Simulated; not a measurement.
# Lu3Cd, r2SCAN0: a self-consistent calculation at fixed positions

Program: an electronic-structure code (development build), plane waves with its own PAW datasets. The cell is a crystal's, with a point defect. It was generated, and needn't be a real material.

## Input

Lengths are in Å, energies in eV and positions fractional. Keys for the starting density, mixing and convergence are left out.

```yaml
crystal:
  lattice:
    - [5.729785, 0.008181, -0.022664]
    - [0.008181, 5.82785, 0.024141]
    - [-0.022664, 0.024141, 5.765026]
  atoms:
    - { symbol: Lu, position: [0.018505, 0.001786, 0.003419] }
    - { symbol: Cd, position: [0.490906, 0.006158, 0.503411] }
    - { symbol: Lu, position: [0.993988, 0.513412, 0.500905] }
    - { symbol: Lu, position: [0.505967, 0.511598, 0.009965] }
kpoints:
  mp_grid: { grid: [2, 2, 2], shift: [0, 0, 0] }
magnetization:
  spin_polarized: false
scf:
  occupations: { method: fermi_dirac }
hamiltonian:
  pseudopotentials: { kind: paw }
  xc: r2scan0
basis:
  ecutwfc: 500
```

## Result

The hybrid ran on the mesh above. Its free energy and density were then corrected to a 3×3×3 mesh, by adding the change that an r2SCAN run showed between the two meshes.

- Free energy: -52481.0992 eV per cell, -13120.2748 eV per atom (its zero depends on the PAW datasets)
- Valence electrons: 95
- k-points at the start of the run: 8
- Spin: not polarised

Electrons near each atom are the smooth valence density's integral over a sphere (radii in Å: Lu 1.40, Cd 1.40). The spheres may overlap, only waves up to 11 Å⁻¹ are summed, and the values aren't ionic charges.

| Atom | Electrons |
|---|---|
| Lu 1 | 22.42 |
| Cd 2 | 18.47 |
| Lu 3 | 22.42 |
| Lu 4 | 22.42 |

Long-wave Fourier components of the smooth valence density, as its integral over the cell times exp(-iG·r), in electrons:

| h k l | d, Å | Re | Im |
|---|---|---|---|
| 0 1 0 | 5.828 | -3.94 | 2.54 |
| 0 0 1 | 5.765 | 4.02 | -1.34 |
| 1 0 0 | 5.730 | 3.93 | -1.92 |
| 0 1 1 | 4.116 | 3.80 | 1.22 |
| 1 1 0 | 4.092 | 3.41 | -4.04 |
| 0 1 -1 | 4.081 | 3.61 | -0.85 |
| 1 0 -1 | 4.080 | -3.77 | -1.95 |
| 1 -1 0 | 4.080 | 3.75 | -5.30 |
| 1 0 1 | 4.048 | -3.75 | -0.80 |
| 1 -1 -1 | 3.348 | 67.9 | 4.23 |
| 1 1 1 | 3.337 | 67.6 | -6.72 |
| 1 1 -1 | 3.336 | 68.0 | -2.91 |
| 1 -1 1 | 3.312 | 67.6 | 0.40 |
| 0 2 0 | 2.914 | 63.0 | -6.65 |

This state isn't known to be the ground state.
